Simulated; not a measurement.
# Ga2Au, PBE0: a self-consistent calculation at fixed positions

Program: an electronic-structure code (development build), plane waves with its own PAW datasets. The cell is a known structure type with other elements put in, at an estimated volume. It was generated, and needn't be a real material.

## Input

Lengths are in Å, energies in eV and positions fractional. Keys for the starting density, mixing and convergence are left out.

```yaml
crystal:
  lattice:
    - [0.0, 3.282642, 0.0]
    - [3.282642, 0.0, 0.0]
    - [1.641321, 1.641321, -5.768702]
  atoms:
    - { symbol: Ga, position: [0.34, 0.34, 0.32] }
    - { symbol: Ga, position: [0.66, 0.66, 0.68] }
    - { symbol: Au, position: [0.0, 0.0, 0.0] }
kpoints:
  mp_grid: { grid: [4, 4, 2], shift: [0, 0, 0] }
magnetization:
  spin_polarized: false
scf:
  occupations: { method: gaussian, width: 0.2712 }
hamiltonian:
  pseudopotentials: { kind: paw }
  xc: pbe0
basis:
  ecutwfc: 420
```

## Result

The hybrid ran on the mesh above. Its free energy and density were then corrected to a 6×6×3 mesh, by adding the change that a PBE run showed between the two meshes.

- Free energy: -20716.2395 eV per cell, -6905.4132 eV per atom (its zero depends on the PAW datasets)
- Valence electrons: 45
- k-points at the start of the run: 14
- Spin: not polarised

Electrons near each atom are the smooth valence density's integral over a sphere (radii in Å: Ga 1.40, Au 1.40). The spheres may overlap, only waves up to 11 Å⁻¹ are summed, and the values aren't ionic charges.

| Atom | Electrons |
|---|---|
| Ga 1 | 11.70 |
| Ga 2 | 11.70 |
| Au 3 | 17.76 |

Long-wave Fourier components of the smooth valence density, as the integral over the cell of the density times exp(-iG·r), in electrons:

| h k l | d, Å | Re | Im |
|---|---|---|---|
| 0 0 1 | 5.769 | 6.74 | 0.00 |
| 0 1 0 | 3.157 | 2.33 | 0.00 |
| 0 1 1 | 3.157 | 2.33 | 0.00 |
| 1 0 0 | 3.157 | 2.33 | 0.00 |
| 1 0 1 | 3.157 | 2.33 | 0.00 |
| 0 0 2 | 2.884 | 0.10 | 0.00 |
| 0 1 2 | 2.497 | 25.8 | 0.00 |
| 0 1 -1 | 2.497 | 25.8 | 0.00 |
| 1 0 2 | 2.497 | 25.8 | 0.00 |
| 1 0 -1 | 2.497 | 25.8 | 0.00 |
| 1 1 1 | 2.321 | 24.3 | 0.00 |
| 1 -1 0 | 2.321 | 24.3 | 0.00 |
| 1 1 0 | 2.153 | 1.63 | 0.00 |
| 1 1 2 | 2.153 | 1.63 | 0.00 |

This state isn't known to be the ground state.
